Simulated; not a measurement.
# Sn4Pr4Pt4, r2SCAN: a self-consistent calculation at fixed positions

Program: an electronic-structure code (development build), plane waves with its own PAW datasets. The cell is a known structure type with other elements put in, at an estimated volume. It was generated, and needn't be a real material.

## Input

Lengths are in Å, energies in eV and positions fractional. Keys for the starting density, mixing and convergence are left out.

```yaml
crystal:
  lattice:
    - [7.42778, 0.0, 0.0]
    - [0.0, 4.684728, 0.0]
    - [0.0, 0.0, 8.067614]
  atoms:
    - { symbol: Sn, position: [0.301, 0.25, 0.41] }
    - { symbol: Sn, position: [0.199, 0.75, 0.91] }
    - { symbol: Sn, position: [0.801, 0.25, 0.09] }
    - { symbol: Sn, position: [0.699, 0.75, 0.59] }
    - { symbol: Pr, position: [0.0, 0.25, 0.7] }
    - { symbol: Pr, position: [0.5, 0.75, 0.2] }
    - { symbol: Pr, position: [0.5, 0.25, 0.8] }
    - { symbol: Pr, position: [0.0, 0.75, 0.3] }
    - { symbol: Pt, position: [0.199, 0.25, 0.09] }
    - { symbol: Pt, position: [0.301, 0.75, 0.59] }
    - { symbol: Pt, position: [0.699, 0.25, 0.41] }
    - { symbol: Pt, position: [0.801, 0.75, 0.91] }
kpoints:
  mp_grid: { grid: [3, 4, 3], shift: [0.5, 0.5, 0.5] }
magnetization:
  spin_polarized: false
scf:
  occupations: { method: fermi_dirac }
  lower_state_search: standard
hamiltonian:
  pseudopotentials: { kind: paw }
  xc: r2scan
basis:
  ecutwfc: 500
```

## Result

- Free energy: -102104.4306 eV per cell, -8508.7025 eV per atom (its zero depends on the PAW datasets)
- Energy extrapolated to zero smearing: -102103.8422 eV per cell
- Valence electrons: 180
- k-points at the start of the run: 8
- Spin: not polarised

Electrons near each atom are the smooth valence density's integral over a sphere (radii in Å: Sn 1.40, Pr 1.40, Pt 1.40). The spheres may overlap, only waves up to 11 Å⁻¹ are summed, and the values aren't ionic charges.

| Atom | Electrons |
|---|---|
| Sn 1 | 12.44 |
| Sn 2 | 12.44 |
| Sn 3 | 12.44 |
| Sn 4 | 12.44 |
| Pr 5 | 10.36 |
| Pr 6 | 10.36 |
| Pr 7 | 10.36 |
| Pr 8 | 10.36 |
| Pt 9 | 17.03 |
| Pt 10 | 17.03 |
| Pt 11 | 17.03 |
| Pt 12 | 17.03 |

Long-wave Fourier components of the smooth valence density, as its integral over the cell times exp(-iG·r), in electrons:

| h k l | d, Å | Re | Im |
|---|---|---|---|
| 1 0 1 | 5.465 | 16.7 | 0.00 |
| 1 0 -1 | 5.465 | 16.7 | 0.00 |
| 0 1 1 | 4.051 | -21.2 | 0.00 |
| 0 1 -1 | 4.051 | 21.2 | 0.00 |
| 0 0 2 | 4.034 | 15.0 | 0.00 |
| 2 0 0 | 3.714 | -43.4 | 0.00 |
| 1 1 1 | 3.557 | -10.3 | 0.00 |
| 1 1 -1 | 3.557 | -10.3 | 0.00 |
| 1 -1 1 | 3.557 | 10.3 | 0.00 |
| 1 -1 -1 | 3.557 | 10.3 | 0.00 |
| 1 0 2 | 3.545 | -11.0 | 0.00 |
| 1 0 -2 | 3.545 | 11.0 | 0.00 |
| 2 0 1 | 3.374 | -3.89 | 0.00 |
| 2 0 -1 | 3.374 | 3.89 | 0.00 |

This state isn't known to be the ground state.
